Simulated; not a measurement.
# Pd4Ge4, a composed functional: a self-consistent calculation at fixed positions

Program: an electronic-structure code (development build), plane waves with its own PAW datasets. The cell is a known structure type with other elements put in, at an estimated volume. It was generated, and needn't be a real material.

## Input

Lengths are in Å, energies in eV and positions fractional. Keys for the starting density, mixing and convergence are left out.

```yaml
crystal:
  lattice:
    - [6.230691, 0.0, 0.0]
    - [0.0, 5.688185, 0.0]
    - [0.0, 0.0, 3.434855]
  atoms:
    - { symbol: Pd, position: [0.19, 0.007, 0.25] }
    - { symbol: Pd, position: [0.81, 0.993, 0.75] }
    - { symbol: Pd, position: [0.69, 0.493, 0.75] }
    - { symbol: Pd, position: [0.31, 0.507, 0.25] }
    - { symbol: Ge, position: [0.57, 0.19, 0.25] }
    - { symbol: Ge, position: [0.43, 0.81, 0.75] }
    - { symbol: Ge, position: [0.07, 0.31, 0.75] }
    - { symbol: Ge, position: [0.93, 0.69, 0.25] }
kpoints:
  mp_grid: { grid: [3, 3, 5], shift: [0.0, 0.0, 0.5] }
magnetization:
  spin_polarized: false
scf:
  occupations: { method: fermi_dirac }
  lower_state_search: "off"
hamiltonian:
  pseudopotentials: { kind: paw }
  xc: { exchange: rpbe, correlation: pbe }
basis:
  ecutwfc: 420
```

## Result

- Free energy: -45127.7729 eV per cell, -5640.9716 eV per atom (its zero depends on the PAW datasets)
- Energy extrapolated to zero smearing: -45127.7260 eV per cell
- Valence electrons: 128
- k-points at the start of the run: 12
- Spin: not polarised

Electrons near each atom are the smooth valence density's integral over a sphere (radii in Å: Pd 1.40, Ge 1.40). The spheres may overlap, only waves up to 11 Å⁻¹ are summed, and the values aren't ionic charges.

| Atom | Electrons |
|---|---|
| Pd 1 | 17.67 |
| Pd 2 | 17.67 |
| Pd 3 | 17.67 |
| Pd 4 | 17.67 |
| Ge 5 | 13.20 |
| Ge 6 | 13.20 |
| Ge 7 | 13.20 |
| Ge 8 | 13.20 |

Long-wave Fourier components of the smooth valence density, as its integral over the cell times exp(-iG·r), in electrons:

| h k l | d, Å | Re | Im |
|---|---|---|---|
| 1 1 0 | 4.201 | 5.94 | 0.00 |
| 1 -1 0 | 4.201 | 5.94 | 0.00 |
| 2 0 0 | 3.115 | -9.91 | 0.00 |
| 1 0 1 | 3.008 | -26.9 | 0.00 |
| 1 0 -1 | 3.008 | 26.9 | 0.00 |
| 0 2 0 | 2.844 | 17.2 | 0.00 |
| 2 1 0 | 2.732 | -27.4 | 0.00 |
| 2 -1 0 | 2.732 | 27.4 | 0.00 |
| 1 1 1 | 2.659 | 29.4 | 0.00 |
| 1 1 -1 | 2.659 | -29.4 | 0.00 |
| 1 -1 1 | 2.659 | -29.4 | 0.00 |
| 1 -1 -1 | 2.659 | 29.4 | 0.00 |
| 1 2 0 | 2.587 | 6.95 | 0.00 |
| 1 -2 0 | 2.587 | -6.95 | 0.00 |

This state isn't known to be the ground state.
